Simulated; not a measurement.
# NNi4, PBE: a self-consistent calculation at fixed positions

Program: an electronic-structure code (development build), plane waves with its own PAW datasets. The cell is a known structure type with other elements put in, then strained and with its atoms displaced. It was generated, and needn't be a real material.

## Input

Lengths are in Å, energies in eV and positions fractional. Keys for the starting density, mixing and convergence are left out.

```yaml
crystal:
  lattice:
    - [-8.1e-05, -0.000493, 3.377499]
    - [2.710337, -2.710669, 1.68908]
    - [2.71081, 2.711062, -1.68921]
  atoms:
    - { symbol: "N", position: [0.975671, 0.990189, 0.001044] }
    - { symbol: Ni, position: [0.402312, 0.786941, 0.625285] }
    - { symbol: Ni, position: [0.227506, 0.406487, 0.822637] }
    - { symbol: Ni, position: [0.51162, 0.232191, 0.318419] }
    - { symbol: Ni, position: [0.769053, 0.637425, 0.196337] }
kpoints:
  mp_grid: { grid: [6, 5, 5], shift: [0.5, 0.5, 0.5] }
magnetization:
  spin_polarized: false
scf:
  occupations: { method: fermi_dirac }
  lower_state_search: "off"
hamiltonian:
  pseudopotentials: { kind: paw }
  xc: pbe
basis:
  ecutwfc: 420
```

## Result

- Free energy: -23738.3386 eV per cell, -4747.6677 eV per atom (its zero depends on the PAW datasets)
- Energy extrapolated to zero smearing: -23738.1810 eV per cell
- Valence electrons: 77
- k-points at the start of the run: 75
- Spin: not polarised

Electrons near each atom are the smooth valence density's integral over a sphere (radii in Å: N 1.02, Ni 1.38). The spheres may overlap, only waves up to 11 Å⁻¹ are summed, and the values aren't ionic charges.

| Atom | Electrons |
|---|---|
| N 1 | 4.51 |
| Ni 2 | 17.94 |
| Ni 3 | 18.23 |
| Ni 4 | 18.16 |
| Ni 5 | 18.15 |

Long-wave Fourier components of the smooth valence density, as its integral over the cell times exp(-iG·r), in electrons:

| h k l | d, Å | Re | Im |
|---|---|---|---|
| 0 0 1 | 3.834 | -1.45 | -3.72 |
| 0 1 0 | 3.833 | -13.3 | 3.01 |
| 1 1 -1 | 2.867 | -12.7 | -0.71 |
| 1 0 -1 | 2.867 | -12.9 | -0.47 |
| 1 1 0 | 2.867 | -12.4 | 4.16 |
| 1 0 0 | 2.866 | -17.5 | -6.17 |
| 0 1 -1 | 2.711 | -2.31 | -2.33 |
| 0 1 1 | 2.711 | -12.1 | -4.22 |
| 1 1 -2 | 1.970 | 40.1 | -2.31 |
| 1 0 -2 | 1.970 | -1.15 | -2.95 |
| 1 2 -1 | 1.970 | -1.85 | -0.83 |
| 1 2 0 | 1.970 | 42.2 | -1.81 |
| 1 1 1 | 1.970 | -2.65 | 9.45 |
| 1 -1 -1 | 1.969 | 42.1 | 7.52 |

This state isn't known to be the ground state.
